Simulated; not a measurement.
# Pb8Pt2, PBE: a self-consistent calculation at fixed positions

Program: an electronic-structure code (development build), plane waves with its own PAW datasets. The cell is strained, with displaced atoms. It was generated, and needn't be a real material.

## Input

Lengths are in Å, energies in eV and positions fractional. Keys for the starting density, mixing and convergence are left out.

```yaml
crystal:
  lattice:
    - [6.355297, -0.08021, -0.106292]
    - [-0.08021, 6.602557, -0.197488]
    - [-0.09535, -0.177159, 5.8848]
  atoms:
    - { symbol: Pb, position: [0.172939, 0.677594, 0.251787] }
    - { symbol: Pb, position: [0.321413, 0.178783, 0.252533] }
    - { symbol: Pb, position: [0.840739, 0.334318, 0.250911] }
    - { symbol: Pb, position: [0.672052, 0.831812, 0.261867] }
    - { symbol: Pb, position: [0.16608, 0.321012, 0.736778] }
    - { symbol: Pb, position: [0.334121, 0.83613, 0.736733] }
    - { symbol: Pb, position: [0.82291, 0.67668, 0.747602] }
    - { symbol: Pb, position: [0.668265, 0.194612, 0.750707] }
    - { symbol: Pt, position: [0.990597, 0.999842, 0.999749] }
    - { symbol: Pt, position: [0.500935, 0.502251, 0.016012] }
kpoints:
  mp_grid: { grid: [3, 3, 3], shift: [0.0, 0.5, 0.5] }
magnetization:
  spin_polarized: false
scf:
  occupations: { method: fermi_dirac, width: 0.0525 }
  lower_state_search: "off"
hamiltonian:
  pseudopotentials: { kind: paw }
  xc: pbe
basis:
  ecutwfc: 420
```

## Result

- Free energy: -120296.9481 eV per cell, -12029.6948 eV per atom (its zero depends on the PAW datasets)
- Energy extrapolated to zero smearing: -120296.9163 eV per cell
- Valence electrons: 148
- k-points at the start of the run: 14
- Spin: not polarised

Electrons near each atom are the smooth valence density's integral over a sphere (radii in Å: Pb 1.40, Pt 1.40). The spheres may overlap, only waves up to 11 Å⁻¹ are summed, and the values aren't ionic charges.

| Atom | Electrons |
|---|---|
| Pb 1 | 12.10 |
| Pb 2 | 12.11 |
| Pb 3 | 12.11 |
| Pb 4 | 12.10 |
| Pb 5 | 12.08 |
| Pb 6 | 12.05 |
| Pb 7 | 12.11 |
| Pb 8 | 12.11 |
| Pt 9 | 17.12 |
| Pt 10 | 17.13 |

Long-wave Fourier components of the smooth valence density, as its integral over the cell times exp(-iG·r), in electrons:

| h k l | d, Å | Re | Im |
|---|---|---|---|
| 0 1 0 | 6.592 | -0.48 | -0.77 |
| 1 0 0 | 6.351 | 0.57 | 0.79 |
| 0 0 1 | 5.874 | 28.0 | -1.61 |
| 1 -1 0 | 4.635 | 11.6 | 0.21 |
| 0 1 -1 | 4.524 | -1.25 | -1.96 |
| 1 1 0 | 4.515 | 9.83 | -2.09 |
| 1 0 -1 | 4.388 | 1.41 | 1.88 |
| 0 1 1 | 4.259 | 0.67 | 0.95 |
| 1 0 1 | 4.241 | -0.80 | 1.66 |
| 1 1 -1 | 3.699 | 25.6 | 1.68 |
| 1 -1 1 | 3.671 | 27.3 | -1.16 |
| 1 -1 -1 | 3.608 | 23.2 | 0.94 |
| 1 1 1 | 3.471 | 26.9 | 0.70 |
| 0 2 0 | 3.296 | -14.9 | 2.81 |

This state isn't known to be the ground state.
